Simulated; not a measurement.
# Pt2Pb2, a composed functional: a self-consistent calculation at fixed positions

Program: an electronic-structure code (development build), plane waves with its own PAW datasets. The cell matches entry 1522617 of the Crystallography Open Database, at 1.049 times its volume per atom.

## Input

Lengths are in Å, energies in eV and positions fractional. Keys for the starting density, mixing and convergence are left out.

```yaml
crystal:
  lattice:
    - [4.318595, 0.0, 0.0]
    - [-2.159297, 3.740015, 0.0]
    - [0.0, 0.0, 5.54406]
  atoms:
    - { symbol: Pt, position: [0.3333, 0.6667, 0.25] }
    - { symbol: Pt, position: [0.6666, 0.3333, 0.75] }
    - { symbol: Pb, position: [0.0, 0.0, 0.0] }
    - { symbol: Pb, position: [0.0, 0.0, 0.5] }
kpoints:
  mp_grid: { grid: [5, 5, 3], shift: [0.0, 0.0, 0.0] }
magnetization:
  spin_polarized: false
scf:
  occupations: { method: gaussian, width: 0.0218 }
  lower_state_search: "off"
hamiltonian:
  pseudopotentials: { kind: paw }
  xc: { exchange: r2scan, correlation: pbe }
basis:
  ecutwfc: 500
```

## Result

- Free energy: -48906.6984 eV per cell, -12226.6746 eV per atom (its zero depends on the PAW datasets)
- Energy extrapolated to zero smearing: -48906.6974 eV per cell
- Valence electrons: 64
- k-points at the start of the run: 18
- Spin: not polarised

Electrons near each atom are the smooth valence density's integral over a sphere (radii in Å: Pt 1.40, Pb 1.40). The spheres may overlap, only waves up to 11 Å⁻¹ are summed, and the values aren't ionic charges.

| Atom | Electrons |
|---|---|
| Pt 1 | 16.98 |
| Pt 2 | 16.98 |
| Pb 3 | 12.19 |
| Pb 4 | 12.19 |

Long-wave Fourier components of the smooth valence density, as its integral over the cell times exp(-iG·r), in electrons:

| h k l | d, Å | Re | Im |
|---|---|---|---|
| 0 1 0 | 3.740 | 5.16 | 0.00 |
| 1 0 0 | 3.740 | 5.15 | 0.00 |
| 1 -1 0 | 3.740 | 5.15 | 0.00 |
| 0 1 1 | 3.100 | 19.5 | 0.00 |
| 0 1 -1 | 3.100 | -19.5 | 0.00 |
| 1 0 1 | 3.100 | -19.5 | -0.01 |
| 1 0 -1 | 3.100 | 19.5 | 0.01 |
| 1 -1 1 | 3.100 | 19.5 | 0.01 |
| 1 -1 -1 | 3.100 | -19.5 | -0.01 |
| 0 0 2 | 2.772 | -6.49 | 0.00 |
| 0 1 2 | 2.227 | 17.9 | 0.00 |
| 0 1 -2 | 2.227 | 17.9 | 0.00 |
| 1 0 2 | 2.227 | 17.9 | 0.00 |
| 1 0 -2 | 2.227 | 17.9 | 0.00 |

This state isn't known to be the ground state.
